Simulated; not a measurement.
# Ba2S6Ta2, a composed functional: a self-consistent calculation at fixed positions

Program: an electronic-structure code (development build), plane waves with its own PAW datasets. The cell is disordered. It was generated, and needn't be a real material.

## Input

Lengths are in Å, energies in eV and positions fractional. Keys for the starting density, mixing and convergence are left out.

```yaml
crystal:
  lattice:
    - [6.59983, -0.031695, -0.15403]
    - [1.241429, 7.227255, 0.645512]
    - [-0.539006, 0.077431, 5.437399]
  atoms:
    - { symbol: Ba, position: [0.100928, 0.568884, 0.870383] }
    - { symbol: Ba, position: [0.392337, 0.26451, 0.442757] }
    - { symbol: S, position: [0.956409, 0.092188, 0.749083] }
    - { symbol: S, position: [0.328305, 0.689553, 0.346621] }
    - { symbol: S, position: [0.148206, 0.982546, 0.150188] }
    - { symbol: S, position: [0.560141, 0.413488, 0.91421] }
    - { symbol: S, position: [0.442077, 0.850147, 0.953034] }
    - { symbol: S, position: [0.770931, 0.956064, 0.047936] }
    - { symbol: Ta, position: [0.877688, 0.287327, 0.278478] }
    - { symbol: Ta, position: [0.679987, 0.829321, 0.516324] }
kpoints:
  mp_grid: { grid: [3, 3, 4], shift: [0.0, 0.0, 0.5] }
magnetization:
  spin_polarized: false
scf:
  occupations: { method: fermi_dirac }
  lower_state_search: "off"
hamiltonian:
  pseudopotentials: { kind: paw }
  xc: { exchange: r2scan, correlation: pbesol }
total_charge: 2
basis:
  ecutwfc: 500
```

## Result

- Free energy: -37326.6046 eV per cell, -3732.6605 eV per atom (its zero depends on the PAW datasets)
- Energy extrapolated to zero smearing: -37326.4746 eV per cell
- Valence electrons: 80
- k-points at the start of the run: 18
- Spin: not polarised

Electrons near each atom are the smooth valence density's integral over a sphere (radii in Å: Ba 1.40, S 1.32, Ta 1.40). The spheres may overlap, only waves up to 11 Å⁻¹ are summed, and the values aren't ionic charges.

| Atom | Electrons |
|---|---|
| Ba 1 | 7.31 |
| Ba 2 | 7.34 |
| S 3 | 5.20 |
| S 4 | 5.21 |
| S 5 | 5.20 |
| S 6 | 5.19 |
| S 7 | 5.10 |
| S 8 | 5.16 |
| Ta 9 | 10.61 |
| Ta 10 | 10.51 |

Long-wave Fourier components of the smooth valence density, as its integral over the cell times exp(-iG·r), in electrons:

| h k l | d, Å | Re | Im |
|---|---|---|---|
| 0 1 0 | 7.223 | 5.84 | -0.23 |
| 1 0 0 | 6.452 | -0.09 | 6.06 |
| 0 0 1 | 5.393 | -0.61 | -6.84 |
| 1 1 0 | 5.291 | 3.16 | -0.95 |
| 0 1 1 | 4.560 | -8.16 | -0.84 |
| 1 0 -1 | 4.451 | 5.32 | -2.62 |
| 1 -1 0 | 4.443 | -1.19 | 14.4 |
| 0 1 -1 | 4.117 | 5.71 | 2.60 |
| 1 0 1 | 3.883 | 5.80 | -5.59 |
| 1 1 -1 | 3.845 | 17.3 | 4.46 |
| 1 -1 -1 | 3.736 | -7.89 | -9.17 |
| 1 1 1 | 3.712 | 1.23 | -5.78 |
| 0 2 0 | 3.612 | -7.10 | 10.3 |
| 1 2 0 | 3.415 | -5.21 | -13.8 |

This state isn't known to be the ground state.
